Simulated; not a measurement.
# GdMn, PBE +U: a self-consistent calculation at fixed positions

Program: an electronic-structure code (development build), plane waves with its own PAW datasets. The cell is a known structure type with other elements put in, at an estimated volume. It was generated, and needn't be a real material.

## Input

Lengths are in Å, energies in eV and positions fractional. Keys for the starting density, mixing and convergence are left out.

```yaml
crystal:
  lattice:
    - [3.48200026, 0.0, 0.0]
    - [0.0, 3.48200026, 0.0]
    - [0.0, 0.0, 3.48200026]
  atoms:
    - { symbol: Gd, position: [0.5, 0.5, 0.5] }
    - { symbol: Mn, position: [0.0, 0.0, 0.0] }
kpoints:
  mp_grid: { grid: [5, 5, 5], shift: [0.0, 0.0, 0.0] }
magnetization:
  spin_polarized: true
scf:
  occupations: { method: fermi_dirac }
hamiltonian:
  pseudopotentials: { kind: paw }
  xc: pbe
  hubbard:
    projectors: all-electron-ortho-atomic
    sites:
      - { species: Gd, l: f, u_eff: 5.87 }
      - { species: Mn, l: d, u_eff: 1.1 }
basis:
  ecutwfc: 420
```

## Result

- Free energy: -13229.9405 eV per cell, -6614.9703 eV per atom (its zero depends on the PAW datasets)
- Energy extrapolated to zero smearing: -13229.9041 eV per cell
- Valence electrons: 33
- k-points at the start of the run: 10
- Spin: collinear
- Total spin moment of the cell: about -3.7 μB

Electrons near each atom are the smooth valence density's integral over a sphere (radii in Å: Gd 1.40, Mn 1.40). The spheres may overlap, only waves up to 11 Å⁻¹ are summed, and the values aren't ionic charges. The spin moments are the program's own, from other spheres that don't overlap.

| Atom | Electrons | Spin moment, μB |
|---|---|---|
| Gd 1 | 15.88 | -7.30 |
| Mn 2 | 14.19 | 3.87 |

Long-wave Fourier components of the smooth valence density, as its integral over the cell times exp(-iG·r), in electrons:

| h k l | d, Å | Re | Im |
|---|---|---|---|
| 0 0 1 | 3.482 | -0.43 | 0.00 |
| 0 1 0 | 3.482 | -0.43 | 0.00 |
| 1 0 0 | 3.482 | -0.43 | 0.00 |
| 0 1 1 | 2.462 | 17.5 | 0.00 |
| 0 1 -1 | 2.462 | 17.5 | 0.00 |
| 1 0 1 | 2.462 | 17.5 | 0.00 |
| 1 0 -1 | 2.462 | 17.5 | 0.00 |
| 1 1 0 | 2.462 | 17.5 | 0.00 |
| 1 -1 0 | 2.462 | 17.5 | 0.00 |
| 1 1 1 | 2.010 | 0.94 | 0.00 |
| 1 1 -1 | 2.010 | 0.94 | 0.00 |
| 1 -1 1 | 2.010 | 0.94 | 0.00 |
| 1 -1 -1 | 2.010 | 0.94 | 0.00 |
| 0 0 2 | 1.741 | 11.6 | 0.00 |

This state isn't known to be the ground state.
